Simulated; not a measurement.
# CaSb3, a composed functional: a self-consistent calculation at fixed positions

Program: an electronic-structure code (development build), plane waves with its own PAW datasets. The cell is a known structure type with other elements put in, then strained and with its atoms displaced. It was generated, and needn't be a real material.

## Input

Lengths are in Å, energies in eV and positions fractional. Keys for the starting density, mixing and convergence are left out.

```yaml
crystal:
  lattice:
    - [4.763159, -0.011732, -0.007954]
    - [-0.011732, 4.704268, -0.113103]
    - [-0.007954, -0.113103, 4.791429]
  atoms:
    - { symbol: Ca, position: [0.966923, 0.981916, 0.028953] }
    - { symbol: Sb, position: [0.982499, 0.556547, 0.495551] }
    - { symbol: Sb, position: [0.460975, 0.027416, 0.456432] }
    - { symbol: Sb, position: [0.46042, 0.455609, 0.988134] }
kpoints:
  mp_grid: { grid: [4, 4, 4], shift: [0.5, 0.5, 0.5] }
magnetization:
  spin_polarized: false
scf:
  occupations: { method: fermi_dirac }
  lower_state_search: "off"
hamiltonian:
  pseudopotentials: { kind: paw }
  xc:
    exchange: { pbe: { weight: 1.0, kappa: 0.919, mu: 0.2685 } }
    correlation: pbe
basis:
  ecutwfc: 420
```

## Result

- Free energy: -21419.2419 eV per cell, -5354.8105 eV per atom (its zero depends on the PAW datasets)
- Energy extrapolated to zero smearing: -21419.1843 eV per cell
- Valence electrons: 55
- k-points at the start of the run: 32
- Spin: not polarised

Electrons near each atom are the smooth valence density's integral over a sphere (radii in Å: Ca 1.40, Sb 1.40). The spheres may overlap, only waves up to 11 Å⁻¹ are summed, and the values aren't ionic charges.

| Atom | Electrons |
|---|---|
| Ca 1 | 8.51 |
| Sb 2 | 13.05 |
| Sb 3 | 13.07 |
| Sb 4 | 13.05 |

Long-wave Fourier components of the smooth valence density, as its integral over the cell times exp(-iG·r), in electrons:

| h k l | d, Å | Re | Im |
|---|---|---|---|
| 0 0 1 | 4.787 | -3.99 | -4.05 |
| 1 0 0 | 4.763 | -3.76 | -2.92 |
| 0 1 0 | 4.700 | -3.29 | -0.29 |
| 0 1 -1 | 3.437 | -3.50 | 0.43 |
| 1 0 -1 | 3.382 | -3.93 | -0.41 |
| 1 0 1 | 3.371 | -4.31 | 0.50 |
| 1 -1 0 | 3.354 | -1.78 | -8.01 |
| 1 1 0 | 3.337 | -4.93 | 8.40 |
| 0 1 1 | 3.277 | -3.47 | -7.75 |
| 1 -1 1 | 2.789 | 27.3 | 9.11 |
| 1 1 -1 | 2.785 | 28.2 | 2.29 |
| 1 -1 -1 | 2.707 | 28.3 | 5.12 |
| 1 1 1 | 2.692 | 27.0 | 6.25 |
| 0 0 2 | 2.394 | 24.5 | 3.58 |

This state isn't known to be the ground state.
